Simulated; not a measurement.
# CrRbF6, r2SCAN: a self-consistent calculation at fixed positions

Program: an electronic-structure code (development build), plane waves with its own PAW datasets. The cell is a crystal's, with a point defect. It was generated, and needn't be a real material.

## Input

Lengths are in Å, energies in eV and positions fractional. Keys for the starting density, mixing and convergence are left out.

```yaml
crystal:
  lattice:
    - [-0.046198, 4.283767, 4.35051]
    - [4.191483, 0.051681, 4.252631]
    - [4.335493, 4.329898, -0.092329]
  atoms:
    - { symbol: Cr, position: [0.989553, 0.993589, 0.984228], spin: 3.0 }
    - { symbol: Rb, position: [0.23513, 0.283312, 0.245675], spin: 0.0 }
    - { symbol: F, position: [0.802332, 0.164679, 0.235331], spin: 0.0 }
    - { symbol: F, position: [0.18757, 0.8316, 0.169213], spin: 0.0 }
    - { symbol: F, position: [0.207363, 0.833914, 0.795914], spin: 0.0 }
    - { symbol: F, position: [0.77009, 0.209606, 0.781558], spin: 0.0 }
    - { symbol: F, position: [0.196459, 0.207963, 0.809345], spin: 0.0 }
    - { symbol: F, position: [0.810065, 0.730519, 0.215416], spin: 0.0 }
kpoints:
  mp_grid: { grid: [4, 4, 4], shift: [0.5, 0.5, 0.0] }
magnetization:
  spin_polarized: true
scf:
  occupations: { method: gaussian, width: 0.0272 }
hamiltonian:
  pseudopotentials: { kind: paw }
  xc: r2scan
total_charge: 1
basis:
  ecutwfc: 500
```

## Result

- Free energy: -11519.9616 eV per cell, -1439.9952 eV per atom (its zero depends on the PAW datasets)
- Energy extrapolated to zero smearing: -11519.9616 eV per cell
- Valence electrons: 64
- k-points at the start of the run: 32
- Spin: collinear, with every site's spin moment under 0.01 μB

Electrons near each atom are the smooth valence density's integral over a sphere (radii in Å: Cr 1.40, Rb 1.40, F 0.96). The spheres may overlap, only waves up to 11 Å⁻¹ are summed, and the values aren't ionic charges.

| Atom | Electrons |
|---|---|
| Cr 1 | 16.80 |
| Rb 2 | 7.43 |
| F 3 | 6.61 |
| F 4 | 6.74 |
| F 5 | 6.85 |
| F 6 | 6.61 |
| F 7 | 6.63 |
| F 8 | 6.59 |

Long-wave Fourier components of the smooth valence density, as its integral over the cell times exp(-iG·r), in electrons:

| h k l | d, Å | Re | Im |
|---|---|---|---|
| 0 0 1 | 5.079 | 22.0 | -5.31 |
| 1 0 0 | 5.006 | 23.4 | -5.27 |
| 1 1 1 | 4.937 | 21.3 | 8.47 |
| 0 1 0 | 4.857 | 21.9 | -6.25 |
| 1 1 0 | 4.345 | 17.9 | -0.38 |
| 0 1 1 | 4.283 | 20.0 | 5.07 |
| 1 0 1 | 4.280 | 19.5 | -4.64 |
| 1 0 -1 | 3.119 | 6.11 | -1.41 |
| 1 1 2 | 3.063 | 6.47 | 1.75 |
| 2 1 1 | 3.052 | 4.87 | -2.72 |
| 0 1 -1 | 3.046 | 5.80 | -0.94 |
| 1 -1 0 | 2.993 | 7.57 | -2.71 |
| 1 2 1 | 2.985 | 7.00 | -1.06 |
| 1 1 -1 | 2.649 | 5.39 | -5.74 |

This state isn't known to be the ground state.
